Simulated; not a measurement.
# F6TiRb2K, a composed functional: a self-consistent calculation at fixed positions

Program: an electronic-structure code (development build), plane waves with its own PAW datasets. The cell is a slab in vacuum. It was generated, and needn't be a real material.

## Input

Lengths are in Å, energies in eV and positions fractional. Keys for the starting density, mixing and convergence are left out.

```yaml
crystal:
  lattice:
    - [6.073043, 0.0, 0.0]
    - [3.157897, 5.300401, 0.0]
    - [0.0, 0.0, 20.92330359]
  atoms:
    - { symbol: F, position: [0.842239, 0.251087, 0.40648134] }
    - { symbol: F, position: [0.257168, 0.803832, 0.41335513] }
    - { symbol: F, position: [0.45819, 0.991231, 0.53404994] }
    - { symbol: F, position: [0.039992, 0.432316, 0.54874565] }
    - { symbol: F, position: [0.454271, 0.425398, 0.53849792] }
    - { symbol: F, position: [0.740298, 0.833377, 0.4062456] }
    - { symbol: Ti, position: [0.305953, 0.269645, 0.5937544] }
    - { symbol: Rb, position: [0.316694, 0.277979, 0.40702514] }
    - { symbol: Rb, position: [0.977485, 0.948914, 0.52887667] }
    - { symbol: K, position: [0.601067, 0.645574, 0.48526231] }
kpoints:
  mp_grid: { grid: [4, 4, 1], shift: [0.0, 0.0, 0.0] }
magnetization:
  spin_polarized: false
scf:
  occupations: { method: fermi_dirac }
  lower_state_search: "off"
hamiltonian:
  pseudopotentials: { kind: paw }
  xc: { exchange: r2scan, correlation: pbe }
efield:
  axis: 3
  dipole_correction: true
  amplitude: 0.274
basis:
  ecutwfc: 500
```

## Result

- Free energy: -15463.7644 eV per cell, -1546.3764 eV per atom (its zero depends on the PAW datasets)
- Energy extrapolated to zero smearing: -15463.5825 eV per cell
- Valence electrons: 81
- k-points at the start of the run: 10
- Spin: not polarised

Electrons near each atom are the smooth valence density's integral over a sphere (radii in Å: F 0.96, Ti 1.40, Rb 1.40, K 1.40). The spheres may overlap, only waves up to 11 Å⁻¹ are summed, and the values aren't ionic charges.

| Atom | Electrons |
|---|---|
| F 1 | 6.59 |
| F 2 | 6.63 |
| F 3 | 6.77 |
| F 4 | 6.82 |
| F 5 | 6.75 |
| F 6 | 6.63 |
| Ti 7 | 11.71 |
| Rb 8 | 7.47 |
| Rb 9 | 7.46 |
| K 10 | 8.12 |

Long-wave Fourier components of the smooth valence density, as the integral over the cell of the density times exp(-iG·r), in electrons:

| h k l | d, Å | Re | Im |
|---|---|---|---|
| 0 0 1 | 20.923 | -72.4 | -3.98 |
| 0 0 2 | 10.462 | 50.0 | 5.30 |
| 0 0 3 | 6.974 | -22.0 | -2.19 |
| 1 1 0 | 5.321 | -10.2 | 1.99 |
| 0 1 0 | 5.300 | -0.21 | -8.25 |
| 0 0 4 | 5.231 | -2.57 | -5.26 |
| 1 0 0 | 5.217 | -8.59 | -9.52 |
| 1 1 1 | 5.157 | 4.79 | -6.96 |
| 1 1 -1 | 5.157 | 11.9 | 4.85 |
| 0 1 1 | 5.138 | 6.71 | 2.74 |
| 0 1 -1 | 5.138 | -5.72 | 9.43 |
| 1 0 1 | 5.062 | 14.8 | 6.57 |
| 1 0 -1 | 5.062 | 1.46 | 9.13 |
| 1 1 2 | 4.743 | 2.60 | 8.65 |

This state isn't known to be the ground state.
